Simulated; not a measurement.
# Sb2P2O8, BLYP: a self-consistent calculation at fixed positions

Program: an electronic-structure code (development build), plane waves with its own PAW datasets. The cell is a known structure type with other elements put in, at an estimated volume, with no exact symmetry. It was generated, and needn't be a real material.

## Input

Lengths are in Å, energies in eV and positions fractional. Keys for the starting density, mixing and convergence are left out.

```yaml
crystal:
  lattice:
    - [4.8497442, 0.09256229, 0.18635281]
    - [0.13391141, 7.03331597, -0.18553866]
    - [-0.33487077, -0.13283557, 4.508271]
  atoms:
    - { symbol: Sb, position: [0.147488, 0.988975, 0.209132] }
    - { symbol: Sb, position: [0.878645, 0.493269, 0.808813] }
    - { symbol: P, position: [0.323697, 0.499292, 0.342888] }
    - { symbol: P, position: [0.755203, 0.000373, 0.694682] }
    - { symbol: O, position: [0.232412, 0.338397, 0.131224] }
    - { symbol: O, position: [0.792591, 0.819289, 0.854791] }
    - { symbol: O, position: [0.145628, 0.652359, 0.248742] }
    - { symbol: O, position: [0.918398, 0.151627, 0.748198] }
    - { symbol: O, position: [0.599466, 0.575153, 0.257263] }
    - { symbol: O, position: [0.406566, 0.103829, 0.747109] }
    - { symbol: O, position: [0.330825, 0.464553, 0.66994] }
    - { symbol: O, position: [0.709744, 0.904963, 0.346042] }
kpoints:
  mp_grid: { grid: [4, 3, 4], shift: [0.0, 0.0, 0.0] }
magnetization:
  spin_polarized: false
scf:
  occupations: { method: fermi_dirac, width: 0.0146 }
  lower_state_search: "off"
hamiltonian:
  pseudopotentials: { kind: paw }
  xc: blyp
basis:
  ecutwfc: 420
```

## Result

- Free energy: -19071.0798 eV per cell, -1589.2566 eV per atom (its zero depends on the PAW datasets)
- Energy extrapolated to zero smearing: -19071.0798 eV per cell
- Valence electrons: 88
- k-points at the start of the run: 26
- Spin: not polarised

Electrons near each atom are the smooth valence density's integral over a sphere (radii in Å: Sb 1.40, P 1.39, O 0.95). The spheres may overlap, only waves up to 11 Å⁻¹ are summed, and the values aren't ionic charges.

| Atom | Electrons |
|---|---|
| Sb 1 | 12.61 |
| Sb 2 | 12.61 |
| P 3 | 10.81 |
| P 4 | 9.42 |
| O 5 | 5.91 |
| O 6 | 5.92 |
| O 7 | 6.03 |
| O 8 | 6.11 |
| O 9 | 5.86 |
| O 10 | 5.57 |
| O 11 | 5.91 |
| O 12 | 5.71 |

Long-wave Fourier components of the smooth valence density, as the integral over the cell of the density times exp(-iG·r), in electrons:

| h k l | d, Å | Re | Im |
|---|---|---|---|
| 0 1 0 | 7.021 | -2.01 | 1.77 |
| 1 0 0 | 4.848 | 11.0 | -2.14 |
| 0 0 1 | 4.513 | 5.25 | 0.39 |
| 1 1 0 | 4.056 | -7.00 | 1.59 |
| 1 -1 0 | 3.926 | 12.2 | 0.81 |
| 0 1 -1 | 3.896 | -12.5 | 3.79 |
| 0 1 1 | 3.703 | 10.2 | -6.06 |
| 0 2 0 | 3.511 | 25.3 | -1.05 |
| 1 0 -1 | 3.361 | 24.5 | -2.79 |
| 1 0 1 | 3.248 | -9.23 | 1.73 |
| 1 1 -1 | 3.112 | -3.67 | 5.71 |
| 1 -1 1 | 2.967 | -0.11 | -16.5 |
| 1 -1 -1 | 2.957 | 2.16 | 3.05 |
| 1 1 1 | 2.929 | -5.65 | -16.6 |

This state isn't known to be the ground state.
